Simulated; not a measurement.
# YbOs2Si2Pb2Al4O8, PBE: a self-consistent calculation at fixed positions

Program: an electronic-structure code (development build), plane waves with its own PAW datasets. The cell is a stack of two films. It was generated, and needn't be a real material.

## Input

Lengths are in Å, energies in eV and positions fractional. Keys for the starting density, mixing and convergence are left out.

```yaml
crystal:
  lattice:
    - [5.641997, -0.056058, -0.000354]
    - [2.087933, -4.322765, 0.047462]
    - [-0.000847, -0.150004, 13.356366]
  atoms:
    - { symbol: Yb, position: [0.347696, 0.430731, 0.24983] }
    - { symbol: Os, position: [0.789601, 0.66352, 0.180657] }
    - { symbol: Os, position: [0.651349, 0.272514, 0.031204] }
    - { symbol: Si, position: [0.420249, 0.883151, 0.065364] }
    - { symbol: Si, position: [0.014639, 0.067108, 0.140567] }
    - { symbol: Pb, position: [0.227859, 0.416715, 0.585695] }
    - { symbol: Pb, position: [0.104157, 0.483844, 0.91321] }
    - { symbol: Al, position: [0.521409, 0.857595, 0.714626] }
    - { symbol: Al, position: [0.836859, 0.20549, 0.783255] }
    - { symbol: Al, position: [0.485313, 0.863886, 0.442025] }
    - { symbol: Al, position: [0.82776, 0.184144, 0.362781] }
    - { symbol: O, position: [0.555078, 0.483455, 0.700036] }
    - { symbol: O, position: [0.777685, 0.858291, 0.774388] }
    - { symbol: O, position: [0.529464, 0.495792, 0.456427] }
    - { symbol: O, position: [0.783137, 0.866011, 0.357607] }
    - { symbol: O, position: [0.109899, 0.137592, 0.752966] }
    - { symbol: O, position: [0.18031, 0.11974, 0.40195] }
    - { symbol: O, position: [0.566915, 0.936902, 0.578356] }
    - { symbol: O, position: [0.781042, 0.303842, 0.918975] }
kpoints:
  mp_grid: { grid: [4, 4, 2], shift: [0.0, 0.5, 0.0] }
magnetization:
  spin_polarized: false
scf:
  occupations: { method: fermi_dirac }
  lower_state_search: "off"
hamiltonian:
  pseudopotentials: { kind: paw }
  xc: pbe
basis:
  ecutwfc: 420
```

## Result

- Free energy: -68342.2341 eV per cell, -3596.9597 eV per atom (its zero depends on the PAW datasets)
- Energy extrapolated to zero smearing: -68342.1098 eV per cell
- Valence electrons: 152
- k-points at the start of the run: 16
- Spin: not polarised

Electrons near each atom are the smooth valence density's integral over a sphere (radii in Å: Yb 1.40, Os 1.40, Si 1.40, Pb 1.40, Al 1.40, O 0.95). The spheres may overlap, only waves up to 11 Å⁻¹ are summed, and the values aren't ionic charges.

| Atom | Electrons |
|---|---|
| Yb 1 | 21.98 |
| Os 2 | 14.59 |
| Os 3 | 15.38 |
| Si 4 | 3.44 |
| Si 5 | 3.56 |
| Pb 6 | 11.85 |
| Pb 7 | 11.84 |
| Al 8 | 3.93 |
| Al 9 | 4.84 |
| Al 10 | 4.01 |
| Al 11 | 3.10 |
| O 12 | 5.76 |
| O 13 | 5.82 |
| O 14 | 5.72 |
| O 15 | 5.73 |
| O 16 | 5.84 |
| O 17 | 5.75 |
| O 18 | 5.70 |
| O 19 | 5.94 |

Long-wave Fourier components of the smooth valence density, as its integral over the cell times exp(-iG·r), in electrons:

| h k l | d, Å | Re | Im |
|---|---|---|---|
| 0 0 1 | 13.354 | 8.08 | -15.3 |
| 0 0 2 | 6.677 | -11.8 | -5.76 |
| 1 0 0 | 5.056 | -13.2 | 3.35 |
| 1 0 -1 | 4.744 | 12.1 | 8.05 |
| 1 0 1 | 4.713 | 8.97 | 30.4 |
| 0 0 3 | 4.451 | 1.27 | 14.8 |
| 1 1 0 | 4.371 | -8.60 | 22.1 |
| 0 1 0 | 4.301 | -31.4 | -18.6 |
| 1 1 1 | 4.171 | 22.1 | 0.18 |
| 1 1 -1 | 4.137 | -4.33 | 1.98 |
| 0 1 1 | 4.121 | -3.42 | 3.70 |
| 0 1 -1 | 4.067 | -11.5 | -20.2 |
| 1 0 -2 | 4.050 | -5.14 | -7.54 |
| 1 0 2 | 4.012 | 1.21 | 21.0 |

This state isn't known to be the ground state.
